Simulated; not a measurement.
# Mg16Zr8, r2SCAN: a self-consistent calculation at fixed positions

Program: an electronic-structure code (development build), plane waves with its own PAW datasets. The cell is disordered. It was generated, and needn't be a real material.

## Input

Lengths are in Å, energies in eV and positions fractional. Keys for the starting density, mixing and convergence are left out.

```yaml
crystal:
  lattice:
    - [8.961, 1.609048, 0.036523]
    - [0.670365, 6.806081, 0.756788]
    - [-0.916113, 0.99239, 10.493592]
  atoms:
    - { symbol: Mg, position: [0.740704, 0.435223, 0.421294] }
    - { symbol: Mg, position: [0.448065, 0.635116, 0.761689] }
    - { symbol: Mg, position: [0.618256, 0.734969, 0.559826] }
    - { symbol: Mg, position: [0.878099, 0.272597, 0.829138] }
    - { symbol: Mg, position: [0.141634, 0.765213, 0.278926] }
    - { symbol: Mg, position: [0.215251, 0.434377, 0.75322] }
    - { symbol: Mg, position: [0.556097, 0.981722, 0.775733] }
    - { symbol: Mg, position: [0.133152, 0.4949, 0.107694] }
    - { symbol: Mg, position: [0.026122, 0.797439, 0.578344] }
    - { symbol: Mg, position: [0.935214, 0.936334, 0.049004] }
    - { symbol: Mg, position: [0.357105, 0.677752, 0.008631] }
    - { symbol: Mg, position: [0.603501, 0.254304, 0.932875] }
    - { symbol: Mg, position: [0.731329, 0.068299, 0.573258] }
    - { symbol: Mg, position: [0.401223, 0.431728, 0.520234] }
    - { symbol: Mg, position: [0.8964, 0.818697, 0.811556] }
    - { symbol: Mg, position: [0.354652, 0.155532, 0.050112] }
    - { symbol: Zr, position: [0.07114, 0.420288, 0.4655] }
    - { symbol: Zr, position: [0.803715, 0.846261, 0.328322] }
    - { symbol: Zr, position: [0.470306, 0.772964, 0.266834] }
    - { symbol: Zr, position: [0.282127, 0.962189, 0.483344] }
    - { symbol: Zr, position: [0.574477, 0.310623, 0.208061] }
    - { symbol: Zr, position: [0.177726, 0.003374, 0.769317] }
    - { symbol: Zr, position: [0.952676, 0.218789, 0.236576] }
    - { symbol: Zr, position: [0.693232, 0.703908, 0.042075] }
kpoints:
  mp_grid: { grid: [2, 3, 2], shift: [0.0, 0.0, 0.5] }
magnetization:
  spin_polarized: false
scf:
  occupations: { method: cold, width: 0.0419 }
  lower_state_search: "off"
hamiltonian:
  pseudopotentials: { kind: paw }
  xc: r2scan
basis:
  ecutwfc: 500
```

## Result

- Free energy: -64370.6335 eV per cell, -2682.1097 eV per atom (its zero depends on the PAW datasets)
- Energy extrapolated to zero smearing: -64370.6330 eV per cell
- Valence electrons: 256
- k-points at the start of the run: 6
- Spin: not polarised

Electrons near each atom are the smooth valence density's integral over a sphere (radii in Å: Mg 1.40, Zr 1.40). The spheres may overlap, only waves up to 11 Å⁻¹ are summed, and the values aren't ionic charges.

| Atom | Electrons |
|---|---|
| Mg 1 | 9.07 |
| Mg 2 | 9.00 |
| Mg 3 | 8.97 |
| Mg 4 | 8.78 |
| Mg 5 | 9.04 |
| Mg 6 | 8.87 |
| Mg 7 | 8.94 |
| Mg 8 | 8.86 |
| Mg 9 | 9.02 |
| Mg 10 | 8.98 |
| Mg 11 | 8.98 |
| Mg 12 | 8.92 |
| Mg 13 | 8.94 |
| Mg 14 | 8.80 |
| Mg 15 | 8.93 |
| Mg 16 | 8.88 |
| Zr 17 | 9.88 |
| Zr 18 | 9.89 |
| Zr 19 | 9.90 |
| Zr 20 | 9.84 |
| Zr 21 | 9.82 |
| Zr 22 | 9.83 |
| Zr 23 | 9.81 |
| Zr 24 | 9.77 |

Long-wave Fourier components of the smooth valence density, as its integral over the cell times exp(-iG·r), in electrons:

| h k l | d, Å | Re | Im |
|---|---|---|---|
| 0 0 1 | 10.300 | -3.49 | -1.35 |
| 1 0 0 | 8.696 | -4.43 | 3.09 |
| 1 0 -1 | 7.092 | -13.5 | 5.23 |
| 0 1 0 | 6.461 | 5.29 | 20.0 |
| 1 0 1 | 6.272 | -0.86 | -5.57 |
| 0 1 1 | 6.111 | 4.24 | 3.36 |
| 1 1 0 | 6.101 | 13.3 | 9.63 |
| 1 1 1 | 5.551 | -3.07 | 5.01 |
| 0 0 2 | 5.150 | 0.60 | -0.42 |
| 0 1 -1 | 5.001 | 2.52 | -19.6 |
| 1 1 -1 | 4.992 | 10.6 | 11.0 |
| 1 0 -2 | 4.694 | 3.78 | -2.03 |
| 1 -1 0 | 4.589 | 5.47 | 15.1 |
| 1 -1 -1 | 4.586 | 10.9 | -5.59 |

This state isn't known to be the ground state.
